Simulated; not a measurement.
# Ru4La2, PBE: a self-consistent calculation at fixed positions

Program: an electronic-structure code (development build), plane waves with its own PAW datasets. The cell matches entry 1539327 of the Crystallography Open Database, at 1.016 times its volume per atom.

## Input

Lengths are in Å, energies in eV and positions fractional. Keys for the starting density, mixing and convergence are left out.

```yaml
crystal:
  lattice:
    - [0.0, 3.901626, 3.901626]
    - [3.901626, 0.0, 3.901626]
    - [3.901626, 3.901626, 0.0]
  atoms:
    - { symbol: Ru, position: [0.625, 0.625, 0.625] }
    - { symbol: Ru, position: [0.125, 0.625, 0.625] }
    - { symbol: Ru, position: [0.625, 0.625, 0.125] }
    - { symbol: Ru, position: [0.625, 0.125, 0.625] }
    - { symbol: La, position: [0.0, 0.0, 0.0] }
    - { symbol: La, position: [0.25, 0.25, 0.25] }
kpoints:
  mp_grid: { grid: [4, 4, 4], shift: [0.0, 0.0, 0.0] }
magnetization:
  spin_polarized: false
scf:
  occupations: { method: fermi_dirac }
  lower_state_search: "off"
hamiltonian:
  pseudopotentials: { kind: paw }
  xc: pbe
basis:
  ecutwfc: 420
```

## Result

- Free energy: -36015.4683 eV per cell, -6002.5780 eV per atom (its zero depends on the PAW datasets)
- Energy extrapolated to zero smearing: -36015.3048 eV per cell
- Valence electrons: 86
- k-points at the start of the run: 8
- Spin: not polarised

Electrons near each atom are the smooth valence density's integral over a sphere (radii in Å: Ru 1.40, La 1.40). The spheres may overlap, only waves up to 11 Å⁻¹ are summed, and the values aren't ionic charges.

| Atom | Electrons |
|---|---|
| Ru 1 | 15.09 |
| Ru 2 | 15.09 |
| Ru 3 | 15.09 |
| Ru 4 | 15.09 |
| La 5 | 8.35 |
| La 6 | 8.35 |

Long-wave Fourier components of the smooth valence density, as its integral over the cell times exp(-iG·r), in electrons:

| h k l | d, Å | Re | Im |
|---|---|---|---|
| 0 1 0 | 4.505 | -11.1 | 11.1 |
| 1 0 0 | 4.505 | -11.1 | 11.1 |
| 1 1 1 | 4.505 | -11.1 | -11.1 |
| 0 0 1 | 4.505 | -11.1 | 11.1 |
| 1 1 2 | 2.759 | 6.69 | 0.00 |
| 1 2 1 | 2.759 | 6.69 | 0.00 |
| 1 -1 0 | 2.759 | 6.69 | 0.00 |
| 2 1 1 | 2.759 | 6.69 | 0.00 |
| 0 1 -1 | 2.759 | 6.69 | 0.00 |
| 1 0 -1 | 2.759 | 6.69 | 0.00 |
| 2 2 1 | 2.353 | 12.8 | -12.8 |
| 0 1 2 | 2.353 | 12.8 | 12.8 |
| 0 2 1 | 2.353 | 12.8 | 12.8 |
| 1 0 2 | 2.353 | 12.8 | 12.8 |

This state isn't known to be the ground state.
